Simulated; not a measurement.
# Bi2Rb2, a composed functional: a self-consistent calculation at fixed positions

Program: an electronic-structure code (development build), plane waves with its own PAW datasets. The cell is disordered. It was generated, and needn't be a real material.

## Input

Lengths are in Å, energies in eV and positions fractional. Keys for the starting density, mixing and convergence are left out.

```yaml
crystal:
  lattice:
    - [5.532032, -0.738358, -1.261951]
    - [0.411837, 5.504662, -0.300431]
    - [-0.159213, -0.253856, 5.576235]
  atoms:
    - { symbol: Bi, position: [0.527563, 0.343602, 0.599215] }
    - { symbol: Bi, position: [0.129355, 0.990046, 0.667726] }
    - { symbol: Rb, position: [0.954214, 0.314658, 0.157382] }
    - { symbol: Rb, position: [0.48391, 0.801337, 0.207862] }
kpoints:
  mp_grid: { grid: [3, 4, 4], shift: [0.5, 0.5, 0.5] }
magnetization:
  spin_polarized: false
scf:
  occupations: { method: fermi_dirac }
  lower_state_search: "off"
hamiltonian:
  pseudopotentials: { kind: paw }
  xc: { exchange: r2scan, correlation: pbe }
basis:
  ecutwfc: 500
```

## Result

- Free energy: -31374.1956 eV per cell, -7843.5489 eV per atom (its zero depends on the PAW datasets)
- Energy extrapolated to zero smearing: -31374.1447 eV per cell
- Valence electrons: 48
- k-points at the start of the run: 24
- Spin: not polarised

Electrons near each atom are the smooth valence density's integral over a sphere (radii in Å: Bi 1.40, Rb 1.40). The spheres may overlap, only waves up to 11 Å⁻¹ are summed, and the values aren't ionic charges.

| Atom | Electrons |
|---|---|
| Bi 1 | 12.84 |
| Bi 2 | 12.82 |
| Rb 3 | 7.51 |
| Rb 4 | 7.50 |

Long-wave Fourier components of the smooth valence density, as its integral over the cell times exp(-iG·r), in electrons:

| h k l | d, Å | Re | Im |
|---|---|---|---|
| 1 0 0 | 5.538 | -3.92 | -5.58 |
| 0 1 0 | 5.486 | 4.90 | -9.24 |
| 0 0 1 | 5.382 | -10.3 | 5.42 |
| 1 0 -1 | 4.450 | 0.00 | 1.98 |
| 0 1 -1 | 4.086 | -6.48 | -0.54 |
| 1 -1 0 | 4.045 | 4.93 | -8.01 |
| 1 1 0 | 3.765 | 12.3 | -10.1 |
| 0 1 1 | 3.637 | 3.69 | 9.96 |
| 1 1 -1 | 3.523 | -1.95 | -17.6 |
| 1 0 1 | 3.455 | 10.8 | 3.59 |
| 1 -1 -1 | 3.393 | -25.9 | 1.64 |
| 1 -1 1 | 3.094 | 9.11 | 22.3 |
| 1 1 1 | 2.778 | -12.4 | 3.69 |
| 2 0 0 | 2.769 | 13.3 | -6.89 |

This state isn't known to be the ground state.
